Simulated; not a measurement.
# Zn2H2CaP2, r2SCAN: a self-consistent calculation at fixed positions

Program: an electronic-structure code (development build), plane waves with its own PAW datasets. The cell is a known structure type with other elements put in, at an estimated volume, with no exact symmetry. It was generated, and needn't be a real material.

## Input

Lengths are in Å, energies in eV and positions fractional. Keys for the starting density, mixing and convergence are left out.

```yaml
crystal:
  lattice:
    - [2.54510095, 4.45859825, 0.03456773]
    - [-2.64016942, 4.51348602, 0.03011514]
    - [0.00659337, 0.05529545, 7.82999479]
  atoms:
    - { symbol: Zn, position: [0.674312, 0.657179, 0.699607] }
    - { symbol: Zn, position: [0.338019, 0.329045, 0.296845] }
    - { symbol: H, position: [0.666633, 0.66322, 0.447808] }
    - { symbol: H, position: [0.335968, 0.327352, 0.553093] }
    - { symbol: Ca, position: [0.992559, 0.002414, 0.997595] }
    - { symbol: P, position: [0.672393, 0.66772, 0.251607] }
    - { symbol: P, position: [0.33194, 0.330631, 0.750768] }
kpoints:
  mp_grid: { grid: [4, 4, 3], shift: [0.5, 0.0, 0.0] }
magnetization:
  spin_polarized: false
scf:
  occupations: { method: fermi_dirac }
  lower_state_search: "off"
hamiltonian:
  pseudopotentials: { kind: paw }
  xc: r2scan
basis:
  ecutwfc: 500
```

## Result

- Free energy: -10021.4205 eV per cell, -1431.6315 eV per atom (its zero depends on the PAW datasets)
- Energy extrapolated to zero smearing: -10021.3601 eV per cell
- Valence electrons: 46
- k-points at the start of the run: 24
- Spin: not polarised

Electrons near each atom are the smooth valence density's integral over a sphere (radii in Å: Zn 1.40, H 0.66, Ca 1.40, P 1.39). The spheres may overlap, only waves up to 11 Å⁻¹ are summed, and the values aren't ionic charges.

| Atom | Electrons |
|---|---|
| Zn 1 | 10.86 |
| Zn 2 | 10.85 |
| H 3 | 0.67 |
| H 4 | 0.66 |
| Ca 5 | 8.17 |
| P 6 | 4.26 |
| P 7 | 4.26 |

Long-wave Fourier components of the smooth valence density, as its integral over the cell times exp(-iG·r), in electrons:

| h k l | d, Å | Re | Im |
|---|---|---|---|
| 0 0 1 | 7.829 | 0.15 | 0.06 |
| 0 1 0 | 4.530 | -7.07 | -0.59 |
| 1 1 0 | 4.485 | -6.94 | 0.20 |
| 1 0 0 | 4.448 | -6.59 | 0.76 |
| 0 1 1 | 3.931 | -0.08 | -0.68 |
| 1 1 1 | 3.916 | 20.7 | 0.68 |
| 0 0 2 | 3.915 | -13.6 | -0.07 |
| 0 1 -1 | 3.912 | 20.5 | 0.34 |
| 1 0 1 | 3.882 | -0.46 | 0.65 |
| 1 1 -1 | 3.868 | -0.65 | 0.22 |
| 1 0 -1 | 3.853 | 20.5 | -0.68 |
| 1 1 2 | 2.970 | 5.88 | 0.25 |
| 0 1 2 | 2.970 | 21.3 | 1.05 |
| 0 1 -2 | 2.954 | 6.09 | -0.24 |

This state isn't known to be the ground state.
